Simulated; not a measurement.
# La6Os2, PBE: a self-consistent calculation at fixed positions

Program: an electronic-structure code (development build), plane waves with its own PAW datasets. The cell is a known structure type with other elements put in, at an estimated volume. It was generated, and needn't be a real material.

## Input

Lengths are in Å, energies in eV and positions fractional. Keys for the starting density, mixing and convergence are left out.

```yaml
crystal:
  lattice:
    - [6.266242, 0.0, 0.0]
    - [0.0, 6.266242, 0.0]
    - [0.0, 0.0, 6.266242]
  atoms:
    - { symbol: La, position: [0.25, 0.0, 0.5] }
    - { symbol: La, position: [0.5, 0.75, 0.0] }
    - { symbol: La, position: [0.75, 0.0, 0.5] }
    - { symbol: La, position: [0.5, 0.25, 0.0] }
    - { symbol: La, position: [0.0, 0.5, 0.75] }
    - { symbol: La, position: [0.0, 0.5, 0.25] }
    - { symbol: Os, position: [0.0, 0.0, 0.0] }
    - { symbol: Os, position: [0.5, 0.5, 0.5] }
kpoints:
  mp_grid: { grid: [3, 3, 3], shift: [0.5, 0.5, 0.5] }
magnetization:
  spin_polarized: false
scf:
  occupations: { method: fermi_dirac }
  lower_state_search: "off"
hamiltonian:
  pseudopotentials: { kind: paw }
  xc: pbe
basis:
  ecutwfc: 420
```

## Result

- Free energy: -60267.2227 eV per cell, -7533.4028 eV per atom (its zero depends on the PAW datasets)
- Energy extrapolated to zero smearing: -60267.0478 eV per cell
- Valence electrons: 98
- k-points at the start of the run: 4
- Spin: not polarised

Electrons near each atom are the smooth valence density's integral over a sphere (radii in Å: La 1.40, Os 1.40). The spheres may overlap, only waves up to 11 Å⁻¹ are summed, and the values aren't ionic charges.

| Atom | Electrons |
|---|---|
| La 1 | 8.31 |
| La 2 | 8.31 |
| La 3 | 8.31 |
| La 4 | 8.31 |
| La 5 | 8.31 |
| La 6 | 8.31 |
| Os 7 | 14.43 |
| Os 8 | 14.43 |

Long-wave Fourier components of the smooth valence density, as its integral over the cell times exp(-iG·r), in electrons:

| h k l | d, Å | Re | Im |
|---|---|---|---|
| 0 1 1 | 4.431 | 11.3 | 0.00 |
| 0 1 -1 | 4.431 | 11.3 | 0.00 |
| 1 0 1 | 4.431 | 11.3 | 0.00 |
| 1 0 -1 | 4.431 | 11.3 | 0.00 |
| 1 1 0 | 4.431 | 11.3 | 0.00 |
| 1 -1 0 | 4.431 | 11.3 | 0.00 |
| 0 0 2 | 3.133 | 27.7 | 0.00 |
| 0 2 0 | 3.133 | 27.7 | 0.00 |
| 2 0 0 | 3.133 | 27.7 | 0.00 |
| 0 1 2 | 2.802 | 14.0 | 0.00 |
| 0 1 -2 | 2.802 | 14.0 | 0.00 |
| 0 2 1 | 2.802 | -14.0 | 0.00 |
| 0 2 -1 | 2.802 | -14.0 | 0.00 |
| 1 0 2 | 2.802 | -14.0 | 0.00 |

This state isn't known to be the ground state.
